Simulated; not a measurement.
# O4TbK2I, a composed functional: a self-consistent calculation at fixed positions

Program: an electronic-structure code (development build), plane waves with its own PAW datasets. The cell is a known structure type with other elements put in, then strained and with its atoms displaced. It was generated, and needn't be a real material.

## Input

Lengths are in Å, energies in eV and positions fractional. Keys for the starting density, mixing and convergence are left out.

```yaml
crystal:
  lattice:
    - [3.981697, 0.041864, 0.060399]
    - [0.041864, 3.934843, -0.002392]
    - [0.147748, -0.005853, 9.616536]
  atoms:
    - { symbol: O, position: [0.438723, 0.054275, 0.849736] }
    - { symbol: O, position: [0.996316, 0.548115, 0.846627] }
    - { symbol: O, position: [0.505393, 0.993745, 0.136492] }
    - { symbol: O, position: [0.000375, 0.529359, 0.167728] }
    - { symbol: Tb, position: [0.0059, 0.991972, 0.007173] }
    - { symbol: K, position: [0.552408, 0.530334, 0.731259] }
    - { symbol: K, position: [0.525983, 0.483688, 0.250426] }
    - { symbol: I, position: [0.99256, 0.045246, 0.497749] }
kpoints:
  mp_grid: { grid: [5, 5, 2], shift: [0.5, 0.5, 0.5] }
magnetization:
  spin_polarized: false
scf:
  occupations: { method: gaussian, width: 0.0479 }
  lower_state_search: "off"
hamiltonian:
  pseudopotentials: { kind: paw }
  xc: { exchange: b88, correlation: lyp }
basis:
  ecutwfc: 420
```

## Result

- Free energy: -22852.9242 eV per cell, -2856.6155 eV per atom (its zero depends on the PAW datasets)
- Energy extrapolated to zero smearing: -22852.9141 eV per cell
- Valence electrons: 78
- k-points at the start of the run: 25
- Spin: not polarised

Electrons near each atom are the smooth valence density's integral over a sphere (radii in Å: O 0.95, Tb 1.40, K 1.40, I 1.40). The spheres may overlap, only waves up to 11 Å⁻¹ are summed, and the values aren't ionic charges.

| Atom | Electrons |
|---|---|
| O 1 | 5.45 |
| O 2 | 5.46 |
| O 3 | 5.52 |
| O 4 | 5.50 |
| Tb 5 | 16.77 |
| K 6 | 8.18 |
| K 7 | 8.32 |
| I 8 | 15.02 |

Long-wave Fourier components of the smooth valence density, as its integral over the cell times exp(-iG·r), in electrons:

| h k l | d, Å | Re | Im |
|---|---|---|---|
| 0 0 1 | 9.613 | 14.3 | -1.06 |
| 0 0 2 | 4.807 | 7.58 | -2.37 |
| 1 0 0 | 3.980 | 14.4 | 1.43 |
| 0 1 0 | 3.934 | 13.2 | -1.25 |
| 1 0 1 | 3.717 | 2.02 | -2.90 |
| 0 1 -1 | 3.643 | 4.13 | 4.54 |
| 0 1 1 | 3.639 | 2.77 | 4.03 |
| 1 0 -1 | 3.638 | 0.85 | -1.52 |
| 0 0 3 | 3.204 | -14.1 | -1.60 |
| 1 0 2 | 3.112 | 32.3 | -0.71 |
| 0 1 -2 | 3.047 | 31.9 | -2.86 |
| 0 1 2 | 3.042 | 34.7 | -3.46 |
| 1 0 -2 | 3.020 | 27.6 | -3.08 |
| 1 1 0 | 2.828 | 12.4 | -3.00 |

This state isn't known to be the ground state.
